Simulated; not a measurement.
# Se4Ru2, r2SCAN: a self-consistent calculation at fixed positions

Program: an electronic-structure code (development build), plane waves with its own PAW datasets. The cell is a known structure type with other elements put in, then strained and with its atoms displaced. It was generated, and needn't be a real material.

## Input

Lengths are in Å, energies in eV and positions fractional. Keys for the starting density, mixing and convergence are left out.

```yaml
crystal:
  lattice:
    - [-3.309566, 3.277394, 2.98587]
    - [3.230732, -3.238514, 2.853765]
    - [3.283764, 3.212712, -2.942237]
  atoms:
    - { symbol: Se, position: [0.701718, 0.179437, 0.822846] }
    - { symbol: Se, position: [0.199189, 0.367349, 0.520702] }
    - { symbol: Se, position: [0.321091, 0.838478, 0.176302] }
    - { symbol: Se, position: [0.783695, 0.649786, 0.473239] }
    - { symbol: Ru, position: [0.276952, 0.291316, 0.010645] }
    - { symbol: Ru, position: [0.781697, 0.774919, 0.977739] }
kpoints:
  mp_grid: { grid: [4, 4, 4], shift: [0.5, 0.0, 0.0] }
magnetization:
  spin_polarized: false
scf:
  occupations: { method: fermi_dirac }
  lower_state_search: "off"
hamiltonian:
  pseudopotentials: { kind: paw }
  xc: r2scan
basis:
  ecutwfc: 500
```

## Result

- Free energy: -33691.6818 eV per cell, -5615.2803 eV per atom (its zero depends on the PAW datasets)
- Energy extrapolated to zero smearing: -33691.5905 eV per cell
- Valence electrons: 96
- k-points at the start of the run: 32
- Spin: not polarised

Electrons near each atom are the smooth valence density's integral over a sphere (radii in Å: Se 1.40, Ru 1.40). The spheres may overlap, only waves up to 11 Å⁻¹ are summed, and the values aren't ionic charges.

| Atom | Electrons |
|---|---|
| Se 1 | 14.80 |
| Se 2 | 14.80 |
| Se 3 | 14.81 |
| Se 4 | 14.90 |
| Ru 5 | 14.88 |
| Ru 6 | 14.86 |

Long-wave Fourier components of the smooth valence density, as its integral over the cell times exp(-iG·r), in electrons:

| h k l | d, Å | Re | Im |
|---|---|---|---|
| 1 -1 0 | 4.615 | 14.3 | 2.67 |
| 0 0 1 | 4.579 | 10.7 | 0.45 |
| 1 0 -1 | 4.407 | 9.82 | -2.31 |
| 1 0 0 | 4.369 | -2.31 | 0.98 |
| 0 1 -1 | 4.312 | -0.41 | -0.40 |
| 0 1 0 | 4.290 | -5.21 | 0.45 |
| 1 -1 -1 | 3.256 | 2.54 | -1.02 |
| 1 -1 1 | 3.245 | -7.67 | -0.56 |
| 1 1 -1 | 2.919 | 24.0 | 4.76 |
| 2 -1 -1 | 2.643 | -31.0 | -2.01 |
| 2 -1 0 | 2.632 | 24.5 | 2.29 |
| 1 0 -2 | 2.617 | 33.1 | -2.28 |
| 0 1 -2 | 2.594 | -24.0 | 1.15 |
| 1 0 1 | 2.594 | -23.2 | 1.42 |

This state isn't known to be the ground state.
